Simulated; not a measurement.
# B15P16, r2SCAN: a self-consistent calculation at fixed positions

Program: an electronic-structure code (development build), plane waves with its own PAW datasets. The cell is a crystal's, with a point defect. It was generated, and needn't be a real material.

## Input

Lengths are in Å, energies in eV and positions fractional. Keys for the starting density, mixing and convergence are left out.

```yaml
crystal:
  lattice:
    - [-4.58933583, 4.58933583, 4.58933583]
    - [4.58933583, -4.58933583, 4.58933583]
    - [4.58933583, 4.58933583, -4.58933583]
  atoms:
    - { symbol: B, position: [0.0, 0.25, 0.75] }
    - { symbol: B, position: [0.0, 0.5, 0.5] }
    - { symbol: B, position: [0.0, 0.75, 0.25] }
    - { symbol: B, position: [0.25, 0.0, 0.75] }
    - { symbol: B, position: [0.25, 0.25, 0.5] }
    - { symbol: B, position: [0.25, 0.5, 0.25] }
    - { symbol: B, position: [0.25, 0.75, 0.0] }
    - { symbol: B, position: [0.5, 0.0, 0.5] }
    - { symbol: B, position: [0.5, 0.25, 0.25] }
    - { symbol: B, position: [0.5, 0.5, 0.0] }
    - { symbol: B, position: [0.5, 0.75, 0.75] }
    - { symbol: B, position: [0.75, 0.0, 0.25] }
    - { symbol: B, position: [0.75, 0.25, 0.0] }
    - { symbol: B, position: [0.75, 0.5, 0.75] }
    - { symbol: B, position: [0.75, 0.75, 0.5] }
    - { symbol: P, position: [0.25, 0.25, 0.25], spin: 0.25 }
    - { symbol: P, position: [0.25, 0.5, 0.0] }
    - { symbol: P, position: [0.25, 0.75, 0.75] }
    - { symbol: P, position: [0.25, 0.0, 0.5] }
    - { symbol: P, position: [0.5, 0.25, 0.0] }
    - { symbol: P, position: [0.5, 0.5, 0.75] }
    - { symbol: P, position: [0.5, 0.75, 0.5] }
    - { symbol: P, position: [0.5, 0.0, 0.25] }
    - { symbol: P, position: [0.75, 0.25, 0.75] }
    - { symbol: P, position: [0.75, 0.5, 0.5] }
    - { symbol: P, position: [0.75, 0.75, 0.25] }
    - { symbol: P, position: [0.75, 0.0, 0.0], spin: 0.25 }
    - { symbol: P, position: [0.0, 0.25, 0.5] }
    - { symbol: P, position: [0.0, 0.5, 0.25] }
    - { symbol: P, position: [0.0, 0.75, 0.0], spin: 0.25 }
    - { symbol: P, position: [0.0, 0.0, 0.75], spin: 0.25 }
kpoints:
  mp_grid: { grid: [3, 3, 3], shift: [0.5, 0.5, 0.5] }
magnetization:
  spin_polarized: true
scf:
  occupations: { method: fermi_dirac }
hamiltonian:
  pseudopotentials: { kind: paw }
  xc: r2scan
basis:
  ecutwfc: 500
total_charge: -2
```

## Result

- Free energy: -14488.0654 eV per cell, -467.3569 eV per atom (its zero depends on the PAW datasets)
- Energy extrapolated to zero smearing: -14487.9722 eV per cell
- Valence electrons: 127
- k-points at the start of the run: 4
- Spin: collinear, with every site's spin moment under 0.01 μB

Electrons near each atom are the smooth valence density's integral over a sphere (radii in Å: B 1.15, P 1.39). The spheres may overlap, only waves up to 11 Å⁻¹ are summed, and the values aren't ionic charges.

| Atom | Electrons |
|---|---|
| B 1 | 3.23 |
| B 2 | 3.25 |
| B 3 | 3.23 |
| B 4 | 3.23 |
| B 5 | 3.23 |
| B 6 | 3.23 |
| B 7 | 3.23 |
| B 8 | 3.25 |
| B 9 | 3.23 |
| B 10 | 3.25 |
| B 11 | 3.23 |
| B 12 | 3.23 |
| B 13 | 3.23 |
| B 14 | 3.23 |
| B 15 | 3.23 |
| P 16 | 4.95 |
| P 17 | 5.18 |
| P 18 | 5.18 |
| P 19 | 5.18 |
| P 20 | 5.18 |
| P 21 | 5.18 |
| P 22 | 5.18 |
| P 23 | 5.18 |
| P 24 | 5.18 |
| P 25 | 5.18 |
| P 26 | 5.18 |
| P 27 | 4.95 |
| P 28 | 5.18 |
| P 29 | 5.18 |
| P 30 | 4.95 |
| P 31 | 4.95 |

Long-wave Fourier components of the smooth valence density, as its integral over the cell times exp(-iG·r), in electrons:

| h k l | d, Å | Re | Im |
|---|---|---|---|
| 0 0 1 | 6.490 | -2.35 | 0.00 |
| 0 1 0 | 6.490 | -2.35 | 0.00 |
| 0 1 -1 | 6.490 | -2.35 | 0.00 |
| 1 0 0 | 6.490 | -2.35 | 0.00 |
| 1 0 -1 | 6.490 | -2.35 | 0.00 |
| 1 -1 0 | 6.490 | -2.35 | 0.00 |
| 1 1 -1 | 4.589 | -2.07 | 0.00 |
| 1 -1 1 | 4.589 | -2.07 | 0.00 |
| 1 -1 -1 | 4.589 | -2.07 | 0.00 |
| 0 2 -1 | 3.747 | -1.70 | -0.13 |
| 1 1 0 | 3.747 | -1.70 | 0.13 |
| 1 1 -2 | 3.747 | -1.70 | 0.13 |
| 0 1 1 | 3.747 | -1.70 | 0.13 |
| 0 1 -2 | 3.747 | -1.70 | 0.13 |

This state isn't known to be the ground state.
